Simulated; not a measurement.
# RuRh3B, r2SCAN: a self-consistent calculation at fixed positions

Program: an electronic-structure code (development build), plane waves with its own PAW datasets. The cell is a known structure type with other elements put in, then strained and with its atoms displaced. It was generated, and needn't be a real material.

## Input

Lengths are in Å, energies in eV and positions fractional. Keys for the starting density, mixing and convergence are left out.

```yaml
crystal:
  lattice:
    - [3.838746, -0.03261, 0.001124]
    - [-0.03261, 3.919355, 0.024558]
    - [0.001124, 0.024558, 3.83206]
  atoms:
    - { symbol: Ru, position: [0.008825, 0.999921, 0.993342] }
    - { symbol: Rh, position: [0.003137, 0.493328, 0.497371] }
    - { symbol: Rh, position: [0.495915, 0.007602, 0.504338] }
    - { symbol: Rh, position: [0.502078, 0.501111, 0.992459] }
    - { symbol: B, position: [0.511298, 0.489345, 0.499912] }
kpoints:
  mp_grid: { grid: [5, 5, 5], shift: [0.5, 0.0, 0.0] }
magnetization:
  spin_polarized: false
scf:
  occupations: { method: fermi_dirac }
  lower_state_search: "off"
hamiltonian:
  pseudopotentials: { kind: paw }
  xc: r2scan
basis:
  ecutwfc: 500
```

## Result

- Free energy: -25290.9094 eV per cell, -5058.1819 eV per atom (its zero depends on the PAW datasets)
- Energy extrapolated to zero smearing: -25290.7969 eV per cell
- Valence electrons: 70
- k-points at the start of the run: 63
- Spin: not polarised

Electrons near each atom are the smooth valence density's integral over a sphere (radii in Å: Ru 1.40, Rh 1.40, B 1.15). The spheres may overlap, only waves up to 11 Å⁻¹ are summed, and the values aren't ionic charges.

| Atom | Electrons |
|---|---|
| Ru 1 | 15.19 |
| Rh 2 | 17.01 |
| Rh 3 | 16.95 |
| Rh 4 | 17.02 |
| B 5 | 4.52 |

Long-wave Fourier components of the smooth valence density, as its integral over the cell times exp(-iG·r), in electrons:

| h k l | d, Å | Re | Im |
|---|---|---|---|
| 0 1 0 | 3.919 | -2.96 | -1.20 |
| 1 0 0 | 3.838 | -2.93 | -0.92 |
| 0 0 1 | 3.832 | -2.94 | 1.23 |
| 1 -1 0 | 2.765 | 0.18 | -0.88 |
| 0 1 1 | 2.757 | 0.17 | 1.40 |
| 0 1 -1 | 2.723 | 0.13 | 0.73 |
| 1 1 0 | 2.719 | 0.12 | -0.68 |
| 1 0 1 | 2.713 | 0.13 | -0.54 |
| 1 0 -1 | 2.711 | 0.09 | 0.52 |
| 1 -1 -1 | 2.251 | 29.6 | -0.79 |
| 1 -1 1 | 2.233 | 29.4 | 0.38 |
| 1 1 1 | 2.228 | 29.3 | 0.04 |
| 1 1 -1 | 2.208 | 28.9 | -1.10 |
| 0 2 0 | 1.959 | 25.3 | -0.09 |

This state isn't known to be the ground state.
